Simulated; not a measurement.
# La4Os4Si4, PBE: a self-consistent calculation at fixed positions

Program: an electronic-structure code (development build), plane waves with its own PAW datasets. The cell is a known structure type with other elements put in, then strained and with its atoms displaced. It was generated, and needn't be a real material.

## Input

Lengths are in Å, energies in eV and positions fractional. Keys for the starting density, mixing and convergence are left out.

```yaml
crystal:
  lattice:
    - [6.375965, 0.00589, -0.042721]
    - [0.00589, 6.334362, 0.021704]
    - [-0.042721, 0.021704, 6.520826]
  atoms:
    - { symbol: La, position: [0.135261, 0.152184, 0.125312] }
    - { symbol: La, position: [0.371573, 0.850298, 0.617151] }
    - { symbol: La, position: [0.649892, 0.344288, 0.903949] }
    - { symbol: La, position: [0.85605, 0.638205, 0.336306] }
    - { symbol: Os, position: [0.424687, 0.454747, 0.450562], spin: 2.0 }
    - { symbol: Os, position: [0.100279, 0.588559, 0.927861], spin: 2.0 }
    - { symbol: Os, position: [0.909946, 0.066607, 0.602384], spin: 2.0 }
    - { symbol: Os, position: [0.531836, 0.94765, 0.035897], spin: 2.0 }
    - { symbol: Si, position: [0.799943, 0.862036, 0.853427] }
    - { symbol: Si, position: [0.61948, 0.167121, 0.342579] }
    - { symbol: Si, position: [0.369619, 0.668304, 0.152169] }
    - { symbol: Si, position: [0.167858, 0.37723, 0.6945] }
kpoints:
  mp_grid: { grid: [3, 3, 3], shift: [0.0, 0.0, 0.0] }
magnetization:
  spin_polarized: true
scf:
  occupations: { method: fermi_dirac }
hamiltonian:
  pseudopotentials: { kind: paw }
  xc: pbe
basis:
  ecutwfc: 420
```

## Result

- Free energy: -73084.7811 eV per cell, -6090.3984 eV per atom (its zero depends on the PAW datasets)
- Energy extrapolated to zero smearing: -73084.6303 eV per cell
- Valence electrons: 124
- k-points at the start of the run: 14
- Spin: collinear, with every site's spin moment under 0.01 μB

Electrons near each atom are the smooth valence density's integral over a sphere (radii in Å: La 1.40, Os 1.40, Si 1.40). The spheres may overlap, only waves up to 11 Å⁻¹ are summed, and the values aren't ionic charges.

| Atom | Electrons |
|---|---|
| La 1 | 8.26 |
| La 2 | 8.34 |
| La 3 | 8.32 |
| La 4 | 8.21 |
| Os 5 | 15.13 |
| Os 6 | 15.21 |
| Os 7 | 14.90 |
| Os 8 | 15.39 |
| Si 9 | 4.16 |
| Si 10 | 3.62 |
| Si 11 | 4.11 |
| Si 12 | 4.12 |

Long-wave Fourier components of the smooth valence density, as its integral over the cell times exp(-iG·r), in electrons:

| h k l | d, Å | Re | Im |
|---|---|---|---|
| 0 0 1 | 6.520 | 4.96 | 4.74 |
| 1 0 0 | 6.375 | -5.01 | -3.25 |
| 0 1 0 | 6.334 | 0.20 | 1.87 |
| 1 0 -1 | 4.589 | 1.34 | -11.3 |
| 0 1 1 | 4.559 | 3.45 | 10.2 |
| 1 0 1 | 4.529 | -0.16 | 6.88 |
| 0 1 -1 | 4.528 | 3.26 | 1.41 |
| 1 1 0 | 4.498 | 3.23 | 11.4 |
| 1 -1 0 | 4.489 | -5.16 | 13.2 |
| 1 -1 -1 | 3.722 | -20.3 | 4.67 |
| 1 1 -1 | 3.710 | -19.9 | -10.6 |
| 1 1 1 | 3.695 | -28.7 | 9.34 |
| 1 -1 1 | 3.673 | -33.9 | -11.8 |
| 0 0 2 | 3.260 | 23.4 | -0.67 |

This state isn't known to be the ground state.
